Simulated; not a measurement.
# Th4Zn2, PBE: a self-consistent calculation at fixed positions

Program: an electronic-structure code (development build), plane waves with its own PAW datasets. The cell matches entry 2311002 of the Crystallography Open Database, at 0.986 times its volume per atom.

## Input

Lengths are in Å, energies in eV and positions fractional. Keys for the starting density, mixing and convergence are left out.

```yaml
crystal:
  lattice:
    - [0.0, 0.0, 5.612752]
    - [3.781641, -3.781641, 2.806376]
    - [3.781641, 3.781641, -2.806376]
  atoms:
    - { symbol: Th, position: [0.667, 0.5, 0.834] }
    - { symbol: Th, position: [0.167, 0.166, 0.5] }
    - { symbol: Th, position: [0.333, 0.5, 0.166] }
    - { symbol: Th, position: [0.833, 0.834, 0.5] }
    - { symbol: Zn, position: [0.25, 0.0, 0.0] }
    - { symbol: Zn, position: [0.75, 0.0, 0.0] }
kpoints:
  mp_grid: { grid: [4, 4, 4], shift: [0.0, 0.0, 0.0] }
magnetization:
  spin_polarized: false
scf:
  occupations: { method: fermi_dirac }
  lower_state_search: "off"
hamiltonian:
  pseudopotentials: { kind: paw }
  xc: pbe
basis:
  ecutwfc: 420
```

## Result

- Free energy: -59573.5731 eV per cell, -9928.9289 eV per atom (its zero depends on the PAW datasets)
- Energy extrapolated to zero smearing: -59573.4571 eV per cell
- Valence electrons: 72
- k-points at the start of the run: 13
- Spin: not polarised

Electrons near each atom are the smooth valence density's integral over a sphere (radii in Å: Th 1.40, Zn 1.40). The spheres may overlap, only waves up to 11 Å⁻¹ are summed, and the values aren't ionic charges.

| Atom | Electrons |
|---|---|
| Th 1 | 8.62 |
| Th 2 | 8.62 |
| Th 3 | 8.62 |
| Th 4 | 8.62 |
| Zn 5 | 11.43 |
| Zn 6 | 11.43 |

Long-wave Fourier components of the smooth valence density, as its integral over the cell times exp(-iG·r), in electrons:

| h k l | d, Å | Re | Im |
|---|---|---|---|
| 0 1 0 | 5.348 | 13.1 | 0.00 |
| 0 0 1 | 5.348 | 13.1 | 0.00 |
| 0 1 1 | 3.782 | 7.53 | 0.00 |
| 0 1 -1 | 3.782 | 7.53 | 0.00 |
| 1 0 1 | 2.897 | -10.4 | 0.00 |
| 1 1 1 | 2.897 | 10.4 | 0.00 |
| 1 2 0 | 2.897 | -10.4 | 0.00 |
| 1 2 -1 | 2.897 | 10.4 | 0.00 |
| 1 -1 0 | 2.897 | 10.4 | 0.00 |
| 1 -1 -1 | 2.897 | -10.4 | 0.00 |
| 1 0 -2 | 2.897 | 10.4 | 0.00 |
| 1 1 -2 | 2.897 | -10.4 | 0.00 |
| 2 1 -1 | 2.806 | -3.43 | 0.00 |
| 0 2 0 | 2.674 | 18.7 | 0.00 |

This state isn't known to be the ground state.
